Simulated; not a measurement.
# Pb2I4, r2SCAN: a self-consistent calculation at fixed positions

Program: an electronic-structure code (development build), plane waves with its own PAW datasets. The cell is strained, with displaced atoms. It was generated, and needn't be a real material.

## Input

Lengths are in Å, energies in eV and positions fractional. Keys for the starting density, mixing and convergence are left out.

```yaml
crystal:
  lattice:
    - [4.610666, 0.035102, -0.026131]
    - [-2.274934, 3.851235, -0.050597]
    - [-2.375238, 1.046878, 13.89437]
  atoms:
    - { symbol: Pb, position: [0.014744, 0.031846, 0.98535] }
    - { symbol: Pb, position: [0.550123, 0.492163, 0.526304] }
    - { symbol: I, position: [0.154443, 0.901932, 0.375389] }
    - { symbol: I, position: [0.847293, 0.179012, 0.639015] }
    - { symbol: I, position: [0.352473, 0.673097, 0.867856] }
    - { symbol: I, position: [0.696035, 0.325884, 0.129686] }
kpoints:
  mp_grid: { grid: [5, 5, 2], shift: [0.5, 0.0, 0.0] }
magnetization:
  spin_polarized: false
scf:
  occupations: { method: gaussian, width: 0.1276 }
  lower_state_search: "off"
hamiltonian:
  pseudopotentials: { kind: paw }
  xc: r2scan
basis:
  ecutwfc: 500
```

## Result

- Free energy: -53957.0418 eV per cell, -8992.8403 eV per atom (its zero depends on the PAW datasets)
- Energy extrapolated to zero smearing: -53957.0418 eV per cell
- Valence electrons: 96
- k-points at the start of the run: 26
- Spin: not polarised

Electrons near each atom are the smooth valence density's integral over a sphere (radii in Å: Pb 1.40, I 1.40). The spheres may overlap, only waves up to 11 Å⁻¹ are summed, and the values aren't ionic charges.

| Atom | Electrons |
|---|---|
| Pb 1 | 11.88 |
| Pb 2 | 11.94 |
| I 3 | 15.06 |
| I 4 | 15.20 |
| I 5 | 15.16 |
| I 6 | 15.07 |

Long-wave Fourier components of the smooth valence density, as the integral over the cell of the density times exp(-iG·r), in electrons:

| h k l | d, Å | Re | Im |
|---|---|---|---|
| 0 0 1 | 13.896 | 0.28 | 4.54 |
| 0 0 2 | 6.948 | 18.4 | -1.46 |
| 0 0 3 | 4.632 | 0.92 | 4.21 |
| 1 0 0 | 3.959 | 2.89 | 3.69 |
| 1 0 -1 | 3.935 | 0.28 | 0.95 |
| 1 -1 -1 | 3.914 | 26.4 | 7.36 |
| 1 -1 0 | 3.870 | -2.00 | -1.65 |
| 0 1 0 | 3.862 | 3.74 | -6.20 |
| 0 1 1 | 3.780 | -2.25 | -3.21 |
| 1 0 1 | 3.691 | 0.98 | -4.03 |
| 1 -1 -2 | 3.672 | 17.0 | -11.9 |
| 0 1 -1 | 3.664 | 2.01 | 4.20 |
| 1 0 -2 | 3.634 | -40.1 | -0.99 |
| 1 -1 1 | 3.567 | -33.6 | 6.85 |

This state isn't known to be the ground state.
